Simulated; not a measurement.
# Th2Mg4, PBE: a self-consistent calculation at fixed positions

Program: an electronic-structure code (development build), plane waves with its own PAW datasets. The cell matches entry 2310956 of the Crystallography Open Database, at 1.008 times its volume per atom.

## Input

Lengths are in Å, energies in eV and positions fractional. Keys for the starting density, mixing and convergence are left out.

```yaml
crystal:
  lattice:
    - [0.0, 4.297066, 4.297066]
    - [4.297066, 0.0, 4.297066]
    - [4.297066, 4.297066, 0.0]
  atoms:
    - { symbol: Th, position: [0.0, 0.0, 0.0] }
    - { symbol: Th, position: [0.25, 0.25, 0.25] }
    - { symbol: Mg, position: [0.625, 0.625, 0.625] }
    - { symbol: Mg, position: [0.125, 0.625, 0.625] }
    - { symbol: Mg, position: [0.625, 0.625, 0.125] }
    - { symbol: Mg, position: [0.625, 0.125, 0.625] }
kpoints:
  mp_grid: { grid: [4, 4, 4], shift: [0.0, 0.0, 0.0] }
magnetization:
  spin_polarized: false
scf:
  occupations: { method: fermi_dirac }
  lower_state_search: "off"
hamiltonian:
  pseudopotentials: { kind: paw }
  xc: pbe
basis:
  ecutwfc: 420
```

## Result

- Free energy: -34162.6022 eV per cell, -5693.7670 eV per atom (its zero depends on the PAW datasets)
- Energy extrapolated to zero smearing: -34162.5156 eV per cell
- Valence electrons: 64
- k-points at the start of the run: 8
- Spin: not polarised

Electrons near each atom are the smooth valence density's integral over a sphere (radii in Å: Th 1.40, Mg 1.40). The spheres may overlap, only waves up to 11 Å⁻¹ are summed, and the values aren't ionic charges.

| Atom | Electrons |
|---|---|
| Th 1 | 8.50 |
| Th 2 | 8.50 |
| Mg 3 | 8.98 |
| Mg 4 | 8.98 |
| Mg 5 | 8.98 |
| Mg 6 | 8.98 |

Long-wave Fourier components of the smooth valence density, as its integral over the cell times exp(-iG·r), in electrons:

| h k l | d, Å | Re | Im |
|---|---|---|---|
| 0 0 1 | 4.962 | -4.49 | 4.49 |
| 0 1 0 | 4.962 | -4.49 | 4.49 |
| 1 0 0 | 4.962 | -4.49 | 4.49 |
| 1 1 1 | 4.962 | -4.49 | -4.49 |
| 0 1 -1 | 3.038 | 7.54 | 0.00 |
| 1 0 -1 | 3.038 | 7.54 | 0.00 |
| 1 1 2 | 3.038 | 7.54 | 0.00 |
| 1 2 1 | 3.038 | 7.54 | 0.00 |
| 1 -1 0 | 3.038 | 7.54 | 0.00 |
| 2 1 1 | 3.038 | 7.54 | 0.00 |
| 0 1 2 | 2.591 | 12.0 | 12.0 |
| 0 2 1 | 2.591 | 12.0 | 12.0 |
| 1 0 2 | 2.591 | 12.0 | 12.0 |
| 1 1 -1 | 2.591 | 12.0 | -12.0 |

This state isn't known to be the ground state.
